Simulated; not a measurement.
# FeBr2Be2H4, a composed functional: a self-consistent calculation at fixed positions

Program: an electronic-structure code (development build), plane waves with its own PAW datasets. The cell is a known structure type with other elements put in, then strained and with its atoms displaced. It was generated, and needn't be a real material.

## Input

Lengths are in Å, energies in eV and positions fractional. Keys for the starting density, mixing and convergence are left out.

```yaml
crystal:
  lattice:
    - [3.981746, 4.23522, 0.062564]
    - [3.965903, -4.221588, 0.12209]
    - [0.468796, 0.026029, -3.75399]
  atoms:
    - { symbol: Fe, position: [0.005184, 0.001438, 0.984282] }
    - { symbol: Br, position: [0.206145, 0.232447, 0.449527] }
    - { symbol: Br, position: [0.768135, 0.760233, 0.549989] }
    - { symbol: Be, position: [0.237194, 0.766829, 0.009059] }
    - { symbol: Be, position: [0.767258, 0.243375, 0.002546] }
    - { symbol: H, position: [0.418708, 0.764991, 0.9192] }
    - { symbol: H, position: [0.242263, 0.583175, 0.074448] }
    - { symbol: H, position: [0.577672, 0.22906, 0.077507] }
    - { symbol: H, position: [0.77336, 0.391659, 0.90286] }
kpoints:
  mp_grid: { grid: [3, 3, 5], shift: [0.5, 0.5, 0.5] }
magnetization:
  spin_polarized: false
scf:
  occupations: { method: fermi_dirac }
  lower_state_search: "off"
hamiltonian:
  pseudopotentials: { kind: paw }
  xc: { exchange: r2scan, correlation: pbesol }
basis:
  ecutwfc: 500
```

## Result

- Free energy: -10328.2923 eV per cell, -1147.5880 eV per atom (its zero depends on the PAW datasets)
- Energy extrapolated to zero smearing: -10328.2434 eV per cell
- Valence electrons: 38
- k-points at the start of the run: 23
- Spin: not polarised

Electrons near each atom are the smooth valence density's integral over a sphere (radii in Å: Fe 1.40, Br 1.40, Be 1.31, H 0.66). The spheres may overlap, only waves up to 11 Å⁻¹ are summed, and the values aren't ionic charges.

| Atom | Electrons |
|---|---|
| Fe 1 | 15.55 |
| Br 2 | 6.04 |
| Br 3 | 6.00 |
| Be 4 | 2.92 |
| Be 5 | 3.00 |
| H 6 | 0.79 |
| H 7 | 0.80 |
| H 8 | 0.79 |
| H 9 | 0.92 |

Long-wave Fourier components of the smooth valence density, as its integral over the cell times exp(-iG·r), in electrons:

| h k l | d, Å | Re | Im |
|---|---|---|---|
| 1 0 0 | 5.782 | 15.2 | -0.25 |
| 0 1 0 | 5.771 | 14.1 | -0.27 |
| 1 -1 0 | 4.228 | 17.8 | 0.21 |
| 1 1 0 | 3.955 | 8.21 | -1.42 |
| 0 0 1 | 3.764 | 9.95 | 1.35 |
| 1 0 1 | 3.281 | 7.23 | 0.54 |
| 0 1 1 | 3.249 | 8.17 | 0.80 |
| 0 1 -1 | 3.064 | 12.1 | -1.19 |
| 1 0 -1 | 3.041 | 11.6 | -1.56 |
| 2 0 0 | 2.891 | 4.90 | -1.38 |
| 0 2 0 | 2.885 | 4.37 | -0.31 |
| 1 1 1 | 2.875 | 19.1 | 1.15 |
| 1 -1 1 | 2.831 | 3.78 | 0.44 |
| 1 -1 -1 | 2.792 | 3.44 | -1.42 |

This state isn't known to be the ground state.
